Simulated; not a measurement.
# K2Sn2Sb2, r2SCAN with spin-orbit coupling: a self-consistent calculation at fixed positions

Program: an electronic-structure code (development build), plane waves with its own PAW datasets. The cell matches entry 1008470 of the Crystallography Open Database, at 1.027 times its volume per atom.

## Input

Lengths are in Å, energies in eV and positions fractional. Keys for the starting density, mixing and convergence are left out.

```yaml
crystal:
  lattice:
    - [2.194511, 3.801003, 0.0]
    - [-2.194511, 3.801003, 0.0]
    - [0.0, 0.0, 13.25888]
  atoms:
    - { symbol: K, position: [0.3333, 0.3334, 0.7018] }
    - { symbol: K, position: [0.6666, 0.6667, 0.2018] }
    - { symbol: Sn, position: [0.0, 0.0, 0.0] }
    - { symbol: Sn, position: [0.0, 0.0, 0.5] }
    - { symbol: Sb, position: [0.3333, 0.3334, 0.3923] }
    - { symbol: Sb, position: [0.6666, 0.6667, 0.8923] }
kpoints:
  mp_grid: { grid: [5, 5, 2], shift: [0.0, 0.0, 0.5] }
magnetization:
  noncollinear: true
  spin_orbit: true
scf:
  occupations: { method: cold, width: 0.0124 }
hamiltonian:
  pseudopotentials: { kind: paw_fr }
  xc: r2scan
basis:
  ecutwfc: 500
```

## Result

- Free energy: -28120.0395 eV per cell, -4686.6732 eV per atom (its zero depends on the PAW datasets)
- Energy extrapolated to zero smearing: -28120.0395 eV per cell
- Valence electrons: 76
- k-points at the start of the run: 15
- Spin: spinor wavefunctions, with every site's spin moment under 0.01 μB

Electrons near each atom are the smooth valence density's integral over a sphere (radii in Å: K 1.40, Sn 1.40, Sb 1.40). The spheres may overlap, only waves up to 11 Å⁻¹ are summed, and the values aren't ionic charges.

| Atom | Electrons |
|---|---|
| K 1 | 7.82 |
| K 2 | 7.82 |
| Sn 3 | 12.21 |
| Sn 4 | 12.21 |
| Sb 5 | 13.15 |
| Sb 6 | 13.15 |

Long-wave Fourier components of the smooth valence density, as its integral over the cell times exp(-iG·r), in electrons:

| h k l | d, Å | Re | Im |
|---|---|---|---|
| 0 0 2 | 6.629 | 17.7 | 17.2 |
| 0 1 0 | 3.801 | 2.93 | 0.01 |
| 1 0 0 | 3.801 | 2.93 | -0.01 |
| 1 1 0 | 3.801 | 2.94 | 0.00 |
| 0 1 1 | 3.654 | -1.54 | 17.0 |
| 0 1 -1 | 3.654 | 1.55 | 17.0 |
| 1 0 1 | 3.654 | -1.55 | 17.0 |
| 1 0 -1 | 3.654 | 1.54 | 17.0 |
| 1 1 1 | 3.654 | 1.55 | -17.0 |
| 1 1 -1 | 3.654 | -1.55 | -17.0 |
| 0 0 4 | 3.315 | 3.97 | 18.0 |
| 0 1 2 | 3.297 | 20.1 | -6.42 |
| 0 1 -2 | 3.297 | 20.1 | 6.42 |
| 1 0 2 | 3.297 | 20.1 | -6.42 |

This state isn't known to be the ground state.
